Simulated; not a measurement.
# Cr2Sn2Si4Ta4Rh4, PBE: a self-consistent calculation at fixed positions

Program: an electronic-structure code (development build), plane waves with its own PAW datasets. The cell is a stack of two films. It was generated, and needn't be a real material.

## Input

Lengths are in Å, energies in eV and positions fractional. Keys for the starting density, mixing and convergence are left out.

```yaml
crystal:
  lattice:
    - [6.097434, 0.055508, 0.218703]
    - [0.032959, 3.634556, -0.005855]
    - [0.411775, -0.018566, 11.924142]
  atoms:
    - { symbol: Cr, position: [0.260258, 0.479585, 0.209664] }
    - { symbol: Cr, position: [0.772755, 0.485946, 0.206795] }
    - { symbol: Sn, position: [0.504186, 0.983459, 0.130306] }
    - { symbol: Sn, position: [0.015807, 0.499064, 0.044056] }
    - { symbol: Si, position: [0.134339, 0.865371, 0.776562] }
    - { symbol: Si, position: [0.072749, 0.346567, 0.447202] }
    - { symbol: Si, position: [0.652776, 0.834587, 0.925211] }
    - { symbol: Si, position: [0.560637, 0.360063, 0.595774] }
    - { symbol: Ta, position: [0.374685, 0.875076, 0.480084] }
    - { symbol: Ta, position: [0.822047, 0.356567, 0.80753] }
    - { symbol: Ta, position: [0.88171, 0.850147, 0.580453] }
    - { symbol: Ta, position: [0.321353, 0.384624, 0.896269] }
    - { symbol: Rh, position: [0.504229, 0.870342, 0.729471] }
    - { symbol: Rh, position: [0.711128, 0.382088, 0.405486] }
    - { symbol: Rh, position: [0.008818, 0.867946, 0.32018] }
    - { symbol: Rh, position: [0.212123, 0.354028, 0.635948] }
kpoints:
  mp_grid: { grid: [3, 5, 2], shift: [0.0, 0.0, 0.0] }
magnetization:
  spin_polarized: false
scf:
  occupations: { method: fermi_dirac }
  lower_state_search: "off"
hamiltonian:
  pseudopotentials: { kind: paw }
  xc: pbe
basis:
  ecutwfc: 420
```

## Result

- Free energy: -86686.6186 eV per cell, -5417.9137 eV per atom (its zero depends on the PAW datasets)
- Energy extrapolated to zero smearing: -86686.3818 eV per cell
- Valence electrons: 192
- k-points at the start of the run: 16
- Spin: not polarised

Electrons near each atom are the smooth valence density's integral over a sphere (radii in Å: Cr 1.40, Sn 1.40, Si 1.40, Ta 1.40, Rh 1.40). The spheres may overlap, only waves up to 11 Å⁻¹ are summed, and the values aren't ionic charges.

| Atom | Electrons |
|---|---|
| Cr 1 | 13.47 |
| Cr 2 | 13.59 |
| Sn 3 | 12.55 |
| Sn 4 | 12.62 |
| Si 5 | 4.02 |
| Si 6 | 4.20 |
| Si 7 | 3.75 |
| Si 8 | 4.47 |
| Ta 9 | 11.22 |
| Ta 10 | 11.30 |
| Ta 11 | 11.21 |
| Ta 12 | 11.26 |
| Rh 13 | 16.74 |
| Rh 14 | 16.56 |
| Rh 15 | 16.48 |
| Rh 16 | 16.86 |

Long-wave Fourier components of the smooth valence density, as its integral over the cell times exp(-iG·r), in electrons:

| h k l | d, Å | Re | Im |
|---|---|---|---|
| 0 0 1 | 11.902 | -16.0 | -5.35 |
| 1 0 0 | 6.085 | 1.37 | -1.74 |
| 0 0 2 | 5.951 | -19.6 | -10.4 |
| 1 0 1 | 5.580 | 7.04 | -17.7 |
| 1 0 -1 | 5.270 | -12.8 | 9.86 |
| 1 0 2 | 4.413 | -11.1 | 3.30 |
| 1 0 -2 | 4.112 | 18.1 | -8.99 |
| 0 0 3 | 3.967 | -6.31 | -2.68 |
| 0 1 0 | 3.634 | -21.5 | -0.87 |
| 0 1 -1 | 3.480 | -18.8 | -15.8 |
| 0 1 1 | 3.472 | -7.96 | 5.29 |
| 1 0 3 | 3.436 | 39.6 | 10.0 |
| 1 0 -3 | 3.221 | 4.95 | -22.2 |
| 1 1 0 | 3.146 | -18.5 | -1.37 |

This state isn't known to be the ground state.
